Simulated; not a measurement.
# Mg2Ti2O5, PBE: a self-consistent calculation at fixed positions

Program: an electronic-structure code (development build), plane waves with its own PAW datasets. The cell is a crystal's, with a point defect. It was generated, and needn't be a real material.

## Input

Lengths are in Å, energies in eV and positions fractional. Keys for the starting density, mixing and convergence are left out.

```yaml
crystal:
  lattice:
    - [2.516022, 4.360963, 0.000588]
    - [-2.56158, 4.387266, 0.004264]
    - [-2.549763, 1.473754, 4.61499]
  atoms:
    - { symbol: Mg, position: [0.359722, 0.30243, 0.054576] }
    - { symbol: Mg, position: [0.624752, 0.719684, 0.924993] }
    - { symbol: Ti, position: [0.152066, 0.693279, 0.44876] }
    - { symbol: Ti, position: [0.872003, 0.314613, 0.535784] }
    - { symbol: O, position: [0.578426, 0.206074, 0.733772] }
    - { symbol: O, position: [0.956868, 0.483548, 0.745494] }
    - { symbol: O, position: [0.42455, 0.794433, 0.247635] }
    - { symbol: O, position: [0.775397, 0.151513, 0.262833] }
    - { symbol: O, position: [0.0348, 0.514373, 0.245115] }
kpoints:
  mp_grid: { grid: [4, 5, 4], shift: [0.5, 0.5, 0.5] }
magnetization:
  spin_polarized: false
scf:
  occupations: { method: fermi_dirac }
  lower_state_search: "off"
hamiltonian:
  pseudopotentials: { kind: paw }
  xc: pbe
basis:
  ecutwfc: 420
```

## Result

- Free energy: -11694.8929 eV per cell, -1299.4325 eV per atom (its zero depends on the PAW datasets)
- Energy extrapolated to zero smearing: -11694.8842 eV per cell
- Valence electrons: 74
- k-points at the start of the run: 40
- Spin: not polarised

Electrons near each atom are the smooth valence density's integral over a sphere (radii in Å: Mg 1.40, Ti 1.40, O 0.95). The spheres may overlap, only waves up to 11 Å⁻¹ are summed, and the values aren't ionic charges.

| Atom | Electrons |
|---|---|
| Mg 1 | 9.57 |
| Mg 2 | 9.39 |
| Ti 3 | 11.90 |
| Ti 4 | 11.72 |
| O 5 | 5.73 |
| O 6 | 5.77 |
| O 7 | 5.75 |
| O 8 | 5.76 |
| O 9 | 5.79 |

Long-wave Fourier components of the smooth valence density, as its integral over the cell times exp(-iG·r), in electrons:

| h k l | d, Å | Re | Im |
|---|---|---|---|
| 0 0 1 | 4.612 | -3.57 | -5.20 |
| 0 1 1 | 4.205 | 7.20 | -1.81 |
| 1 1 0 | 4.169 | -3.17 | 1.33 |
| 1 0 0 | 4.168 | 2.18 | 4.10 |
| 0 1 0 | 3.716 | -14.4 | -3.68 |
| 1 1 1 | 3.699 | -11.0 | -4.75 |
| 1 0 -1 | 3.697 | -9.30 | 0.97 |
| 0 1 2 | 2.724 | -18.9 | 2.40 |
| 1 1 -1 | 2.712 | -17.2 | 5.28 |
| 1 0 1 | 2.712 | -24.6 | -2.36 |
| 1 2 1 | 2.540 | 18.8 | -4.91 |
| 1 -1 -1 | 2.539 | 16.2 | -3.10 |
| 2 1 0 | 2.517 | 12.1 | 1.60 |
| 0 1 -1 | 2.342 | -1.88 | 2.42 |

This state isn't known to be the ground state.
